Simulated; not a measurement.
# HfF6Rb2, a composed functional: a self-consistent calculation at fixed positions

Program: an electronic-structure code (development build), plane waves with its own PAW datasets. The cell is a slab in vacuum. It was generated, and needn't be a real material.

## Input

Lengths are in Å, energies in eV and positions fractional. Keys for the starting density, mixing and convergence are left out.

```yaml
crystal:
  lattice:
    - [5.795068, 0.0, 0.0]
    - [-2.906613, 5.245782, 0.0]
    - [0.0, 0.0, 20.8161947]
  atoms:
    - { symbol: Hf, position: [0.000735, 0.011633, 0.59166408] }
    - { symbol: F, position: [0.156619, 0.838543, 0.41583631] }
    - { symbol: F, position: [0.186179, 0.349192, 0.40833592] }
    - { symbol: F, position: [0.699039, 0.857569, 0.41499563] }
    - { symbol: F, position: [0.832953, 0.173439, 0.54565928] }
    - { symbol: F, position: [0.302317, 0.173439, 0.54873122] }
    - { symbol: F, position: [0.841724, 0.682765, 0.54524685] }
    - { symbol: Rb, position: [0.334616, 0.66148, 0.52234543] }
    - { symbol: Rb, position: [0.673621, 0.343277, 0.43287185] }
kpoints:
  mp_grid: { grid: [4, 4, 1], shift: [0.0, 0.0, 0.0] }
magnetization:
  spin_polarized: false
scf:
  occupations: { method: fermi_dirac }
  lower_state_search: "off"
hamiltonian:
  pseudopotentials: { kind: paw }
  xc: { exchange: { slater: 0.12, pbe: 0.88 }, correlation: pbe }
efield:
  axis: 3
  dipole_correction: true
  amplitude: 0.289
basis:
  ecutwfc: 420
```

## Result

- Free energy: -27016.8486 eV per cell, -3001.8721 eV per atom (its zero depends on the PAW datasets)
- Energy extrapolated to zero smearing: -27016.6818 eV per cell
- Valence electrons: 86
- k-points at the start of the run: 10
- Spin: not polarised

Electrons near each atom are the smooth valence density's integral over a sphere (radii in Å: Hf 1.40, F 0.96, Rb 1.40). The spheres may overlap, only waves up to 11 Å⁻¹ are summed, and the values aren't ionic charges.

| Atom | Electrons |
|---|---|
| Hf 1 | 24.59 |
| F 2 | 6.49 |
| F 3 | 6.49 |
| F 4 | 6.48 |
| F 5 | 6.71 |
| F 6 | 6.81 |
| F 7 | 6.69 |
| Rb 8 | 7.46 |
| Rb 9 | 7.44 |

Long-wave Fourier components of the smooth valence density, as its integral over the cell times exp(-iG·r), in electrons:

| h k l | d, Å | Re | Im |
|---|---|---|---|
| 0 0 1 | 20.816 | -76.1 | 6.46 |
| 0 0 2 | 10.408 | 50.1 | -11.3 |
| 0 0 3 | 6.939 | -16.8 | 13.9 |
| 0 1 0 | 5.246 | 21.9 | -1.70 |
| 0 0 4 | 5.204 | -13.5 | -14.9 |
| 0 1 1 | 5.087 | -15.8 | 13.4 |
| 0 1 -1 | 5.087 | -20.2 | -10.7 |
| 1 -1 0 | 5.076 | 24.3 | 2.05 |
| 1 0 0 | 5.069 | 24.3 | -0.30 |
| 1 -1 1 | 4.932 | -19.7 | 10.0 |
| 1 -1 -1 | 4.932 | -20.5 | -13.2 |
| 1 0 1 | 4.925 | -21.2 | 11.6 |
| 1 0 -1 | 4.925 | -19.1 | -11.6 |
| 0 1 2 | 4.684 | 4.10 | -20.2 |

This state isn't known to be the ground state.
